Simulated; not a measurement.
# Ni8Te8, PBE: a self-consistent calculation at fixed positions

Program: an electronic-structure code (development build), plane waves with its own PAW datasets. The cell is strained, with displaced atoms. It was generated, and needn't be a real material.

## Input

Lengths are in Å, energies in eV and positions fractional. Keys for the starting density, mixing and convergence are left out.

```yaml
crystal:
  lattice:
    - [6.121276, 3.527802, 0.029734]
    - [-4.116269, 7.11695, 0.070106]
    - [-0.00359, 0.052566, 5.515907]
  atoms:
    - { symbol: Ni, position: [0.012327, 0.007189, 0.982102] }
    - { symbol: Ni, position: [0.022868, 0.483478, 0.97275] }
    - { symbol: Ni, position: [0.469937, 0.747408, 0.978891] }
    - { symbol: Ni, position: [0.528691, 0.260681, 0.042666] }
    - { symbol: Ni, position: [0.988807, 0.999225, 0.502288] }
    - { symbol: Ni, position: [0.970815, 0.477239, 0.487385] }
    - { symbol: Ni, position: [0.502595, 0.736782, 0.49976] }
    - { symbol: Ni, position: [0.534178, 0.256697, 0.489799] }
    - { symbol: Te, position: [0.145767, 0.232917, 0.250339] }
    - { symbol: Te, position: [0.17994, 0.748886, 0.303412] }
    - { symbol: Te, position: [0.636111, 0.960398, 0.252473] }
    - { symbol: Te, position: [0.627627, 0.526749, 0.270681] }
    - { symbol: Te, position: [0.305309, 0.498732, 0.7126] }
    - { symbol: Te, position: [0.346315, 0.051204, 0.743362] }
    - { symbol: Te, position: [0.846179, 0.248435, 0.725709] }
    - { symbol: Te, position: [0.794721, 0.737069, 0.756636] }
kpoints:
  mp_grid: { grid: [3, 3, 3], shift: [0.5, 0.5, 0.0] }
magnetization:
  spin_polarized: false
scf:
  occupations: { method: fermi_dirac }
  lower_state_search: "off"
hamiltonian:
  pseudopotentials: { kind: paw }
  xc: pbe
basis:
  ecutwfc: 420
```

## Result

- Free energy: -102557.4685 eV per cell, -6409.8418 eV per atom (its zero depends on the PAW datasets)
- Energy extrapolated to zero smearing: -102557.2526 eV per cell
- Valence electrons: 272
- k-points at the start of the run: 14
- Spin: not polarised

Electrons near each atom are the smooth valence density's integral over a sphere (radii in Å: Ni 1.38, Te 1.40). The spheres may overlap, only waves up to 11 Å⁻¹ are summed, and the values aren't ionic charges.

| Atom | Electrons |
|---|---|
| Ni 1 | 17.42 |
| Ni 2 | 17.50 |
| Ni 3 | 17.59 |
| Ni 4 | 17.44 |
| Ni 5 | 17.53 |
| Ni 6 | 17.62 |
| Ni 7 | 18.07 |
| Ni 8 | 17.66 |
| Te 9 | 14.10 |
| Te 10 | 14.08 |
| Te 11 | 14.09 |
| Te 12 | 14.23 |
| Te 13 | 14.14 |
| Te 14 | 14.07 |
| Te 15 | 14.19 |
| Te 16 | 14.07 |

Long-wave Fourier components of the smooth valence density, as its integral over the cell times exp(-iG·r), in electrons:

| h k l | d, Å | Re | Im |
|---|---|---|---|
| 0 1 0 | 8.221 | -3.90 | -3.61 |
| 1 0 0 | 7.065 | -4.99 | 1.41 |
| 0 0 1 | 5.515 | -12.4 | 0.62 |
| 1 -1 0 | 5.362 | 1.03 | 11.8 |
| 1 1 0 | 5.354 | 4.13 | -13.0 |
| 0 1 1 | 4.617 | 5.71 | -2.95 |
| 0 1 -1 | 4.544 | 3.16 | -0.01 |
| 1 0 1 | 4.365 | -0.05 | 2.95 |
| 1 0 -1 | 4.330 | 1.00 | -16.5 |
| 0 2 0 | 4.110 | -4.60 | -3.28 |
| 1 1 1 | 3.876 | -4.48 | -5.25 |
| 1 -1 -1 | 3.854 | 5.28 | 2.92 |
| 1 -1 1 | 3.836 | -3.82 | 1.06 |
| 1 1 -1 | 3.808 | -6.28 | 6.76 |

This state isn't known to be the ground state.
